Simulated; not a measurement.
# B4Fe2H4, PBE: a self-consistent calculation at fixed positions

Program: an electronic-structure code (development build), plane waves with its own PAW datasets. The cell is a known structure type with other elements put in, at an estimated volume. It was generated, and needn't be a real material.

## Input

Lengths are in Å, energies in eV and positions fractional. Keys for the starting density, mixing and convergence are left out.

```yaml
crystal:
  lattice:
    - [4.932675, 0.0, 0.0]
    - [0.0, 4.932675, 0.0]
    - [0.0, 0.0, 2.741146]
  atoms:
    - { symbol: B, position: [0.394, 0.894, 0.0] }
    - { symbol: B, position: [0.106, 0.394, 0.0] }
    - { symbol: B, position: [0.606, 0.106, 0.0] }
    - { symbol: B, position: [0.894, 0.606, 0.0] }
    - { symbol: Fe, position: [0.0, 0.0, 0.0] }
    - { symbol: Fe, position: [0.5, 0.5, 0.0] }
    - { symbol: H, position: [0.183, 0.683, 0.5] }
    - { symbol: H, position: [0.317, 0.183, 0.5] }
    - { symbol: H, position: [0.817, 0.317, 0.5] }
    - { symbol: H, position: [0.683, 0.817, 0.5] }
kpoints:
  mp_grid: { grid: [4, 4, 7], shift: [0.0, 0.0, 0.0] }
magnetization:
  spin_polarized: false
scf:
  occupations: { method: fermi_dirac }
  lower_state_search: "off"
hamiltonian:
  pseudopotentials: { kind: paw }
  xc: pbe
basis:
  ecutwfc: 420
```

## Result

- Free energy: -9635.4751 eV per cell, -963.5475 eV per atom (its zero depends on the PAW datasets)
- Energy extrapolated to zero smearing: -9635.3690 eV per cell
- Valence electrons: 48
- k-points at the start of the run: 24
- Spin: not polarised

Electrons near each atom are the smooth valence density's integral over a sphere (radii in Å: B 1.15, Fe 1.40, H 0.66). The spheres may overlap, only waves up to 11 Å⁻¹ are summed, and the values aren't ionic charges.

| Atom | Electrons |
|---|---|
| B 1 | 3.21 |
| B 2 | 3.21 |
| B 3 | 3.21 |
| B 4 | 3.21 |
| Fe 5 | 16.29 |
| Fe 6 | 16.29 |
| H 7 | 0.50 |
| H 8 | 0.50 |
| H 9 | 0.50 |
| H 10 | 0.50 |

Long-wave Fourier components of the smooth valence density, as its integral over the cell times exp(-iG·r), in electrons:

| h k l | d, Å | Re | Im |
|---|---|---|---|
| 1 1 0 | 3.488 | 20.1 | 0.00 |
| 1 -1 0 | 3.488 | 20.1 | 0.00 |
| 0 0 1 | 2.741 | 24.5 | 0.00 |
| 0 2 0 | 2.466 | 19.8 | 0.00 |
| 2 0 0 | 2.466 | 19.8 | 0.00 |
| 1 2 0 | 2.206 | 0.42 | 0.00 |
| 1 -2 0 | 2.206 | -0.42 | 0.00 |
| 2 1 0 | 2.206 | -0.42 | 0.00 |
| 2 -1 0 | 2.206 | 0.42 | 0.00 |
| 1 1 1 | 2.155 | 16.5 | 0.00 |
| 1 1 -1 | 2.155 | 16.5 | 0.00 |
| 1 -1 1 | 2.155 | 16.5 | 0.00 |
| 1 -1 -1 | 2.155 | 16.5 | 0.00 |
| 0 2 1 | 1.833 | 16.6 | 0.00 |

This state isn't known to be the ground state.
